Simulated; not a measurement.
# Li2Co2F8, r2SCAN: a self-consistent calculation at fixed positions

Program: an electronic-structure code (development build), plane waves with its own PAW datasets. The cell matches entry 1000261 of the Crystallography Open Database, at 0.989 times its volume per atom.

## Input

Lengths are in Å, energies in eV and positions fractional. Keys for the starting density, mixing and convergence are left out.

```yaml
crystal:
  lattice:
    - [5.40919606, 0.0, 0.0]
    - [0.0, 4.62874001, 0.0]
    - [-2.2651158, 0.0, 5.02978723]
  atoms:
    - { symbol: Li, position: [0.5, 0.5, 0.0] }
    - { symbol: Li, position: [0.5, 0.0, 0.5] }
    - { symbol: Co, position: [0.0, 0.0, 0.0] }
    - { symbol: Co, position: [0.0, 0.5, 0.5] }
    - { symbol: F, position: [0.8532, 0.7924, 0.6668] }
    - { symbol: F, position: [0.1468, 0.2924, 0.8332] }
    - { symbol: F, position: [0.1468, 0.2076, 0.3332] }
    - { symbol: F, position: [0.8532, 0.7076, 0.1668] }
    - { symbol: F, position: [0.3249, 0.6844, 0.6239] }
    - { symbol: F, position: [0.6751, 0.1844, 0.8761] }
    - { symbol: F, position: [0.6751, 0.3156, 0.3761] }
    - { symbol: F, position: [0.3249, 0.8156, 0.1239] }
kpoints:
  mp_grid: { grid: [4, 4, 4], shift: [0.0, 0.0, 0.5] }
magnetization:
  spin_polarized: false
scf:
  occupations: { method: fermi_dirac }
  lower_state_search: "off"
hamiltonian:
  pseudopotentials: { kind: paw }
  xc: r2scan
basis:
  ecutwfc: 500
```

## Result

- Free energy: -17157.4235 eV per cell, -1429.7853 eV per atom (its zero depends on the PAW datasets)
- Energy extrapolated to zero smearing: -17157.4180 eV per cell
- Valence electrons: 96
- k-points at the start of the run: 24
- Spin: not polarised

Electrons near each atom are the smooth valence density's integral over a sphere (radii in Å: Li 1.40, Co 1.39, F 0.96). The spheres may overlap, only waves up to 11 Å⁻¹ are summed, and the values aren't ionic charges.

| Atom | Electrons |
|---|---|
| Li 1 | 3.40 |
| Li 2 | 3.40 |
| Co 3 | 17.40 |
| Co 4 | 17.40 |
| F 5 | 6.71 |
| F 6 | 6.71 |
| F 7 | 6.71 |
| F 8 | 6.71 |
| F 9 | 6.75 |
| F 10 | 6.75 |
| F 11 | 6.75 |
| F 12 | 6.75 |

Long-wave Fourier components of the smooth valence density, as its integral over the cell times exp(-iG·r), in electrons:

| h k l | d, Å | Re | Im |
|---|---|---|---|
| 1 0 0 | 4.932 | 28.4 | 0.00 |
| 0 1 1 | 3.406 | 25.7 | 0.00 |
| 0 1 -1 | 3.406 | 25.7 | 0.00 |
| 1 1 0 | 3.375 | 1.39 | 0.00 |
| 1 -1 0 | 3.375 | -1.39 | 0.00 |
| 1 1 -1 | 3.258 | 34.3 | 0.00 |
| 1 -1 -1 | 3.258 | 34.3 | 0.00 |
| 1 0 -2 | 2.742 | 17.9 | 0.00 |
| 0 0 2 | 2.515 | 16.3 | 0.00 |
| 1 1 1 | 2.497 | 13.1 | 0.00 |
| 1 -1 1 | 2.497 | 13.1 | 0.00 |
| 2 0 0 | 2.466 | 8.72 | 0.00 |
| 1 1 -2 | 2.359 | 5.80 | 0.00 |
| 1 -1 -2 | 2.359 | -5.80 | 0.00 |

This state isn't known to be the ground state.
